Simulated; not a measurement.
# Pb2O7N2F2, r2SCAN: a self-consistent calculation at fixed positions

Program: an electronic-structure code (development build), plane waves with its own PAW datasets. The cell matches entry 7120415 of the Crystallography Open Database, at 1.037 times its volume per atom.

## Input

Lengths are in Å, energies in eV and positions fractional. Keys for the starting density, mixing and convergence are left out.

```yaml
crystal:
  lattice:
    - [-5.23064, 0.0, 0.0]
    - [0.0, 0.0, 4.965181]
    - [0.0, 7.616125, 2.482591]
  atoms:
    - { symbol: Pb, position: [0.0, 0.11948, 0.75804] }
    - { symbol: Pb, position: [0.0, 0.87752, 0.24196] }
    - { symbol: O, position: [0.5, 0.2883, 0.7654] }
    - { symbol: O, position: [0.5, 0.0537, 0.2346] }
    - { symbol: O, position: [0.2881, 0.6774, 0.6252] }
    - { symbol: O, position: [0.7119, 0.3026, 0.3748] }
    - { symbol: O, position: [0.7119, 0.6774, 0.6252] }
    - { symbol: O, position: [0.2881, 0.3026, 0.3748] }
    - { symbol: "N", position: [0.5, 0.5503, 0.6754] }
    - { symbol: "N", position: [0.5, 0.2257, 0.3246] }
    - { symbol: F, position: [0.746, 0.768, 0.0] }
    - { symbol: F, position: [0.254, 0.768, 0.0] }
    - { symbol: O, position: [0.0, 0.282, 0.0] }
kpoints:
  mp_grid: { grid: [4, 4, 3], shift: [0.5, 0.5, 0.5] }
magnetization:
  spin_polarized: false
scf:
  occupations: { method: methfessel_paxton, width: 0.0203 }
  lower_state_search: "off"
hamiltonian:
  pseudopotentials: { kind: paw }
  xc: r2scan
basis:
  ecutwfc: 500
```

## Result

- Free energy: -30194.7315 eV per cell, -2322.6717 eV per atom (its zero depends on the PAW datasets)
- Energy extrapolated to zero smearing: -30194.7310 eV per cell
- Valence electrons: 94
- k-points at the start of the run: 12
- Spin: not polarised

Electrons near each atom are the smooth valence density's integral over a sphere (radii in Å: Pb 1.40, O 0.95, N 1.02, F 0.96). The spheres may overlap, only waves up to 11 Å⁻¹ are summed, and the values aren't ionic charges.

| Atom | Electrons |
|---|---|
| Pb 1 | 11.70 |
| Pb 2 | 11.70 |
| O 3 | 5.89 |
| O 4 | 5.89 |
| O 5 | 5.90 |
| O 6 | 5.90 |
| O 7 | 5.90 |
| O 8 | 5.90 |
| N 9 | 6.47 |
| N 10 | 6.47 |
| F 11 | 6.57 |
| F 12 | 6.57 |
| O 13 | 5.34 |

Long-wave Fourier components of the smooth valence density, as its integral over the cell times exp(-iG·r), in electrons:

| h k l | d, Å | Re | Im |
|---|---|---|---|
| 0 0 1 | 7.616 | 1.53 | 0.00 |
| 1 0 0 | 5.231 | 2.63 | 0.00 |
| 0 1 0 | 4.721 | 7.77 | -2.37 |
| 0 1 1 | 4.721 | 7.77 | -2.37 |
| 1 0 1 | 4.312 | 11.6 | 0.00 |
| 1 0 -1 | 4.312 | 11.6 | 0.00 |
| 0 0 2 | 3.808 | -14.6 | 0.00 |
| 0 1 2 | 3.550 | 9.11 | 17.3 |
| 0 1 -1 | 3.550 | 9.11 | 17.3 |
| 1 1 0 | 3.505 | 12.3 | 3.66 |
| 1 1 1 | 3.505 | 12.3 | 3.66 |
| 1 -1 0 | 3.505 | 12.3 | -3.66 |
| 1 -1 -1 | 3.505 | 12.3 | -3.66 |
| 1 0 2 | 3.079 | 1.11 | 0.00 |

This state isn't known to be the ground state.
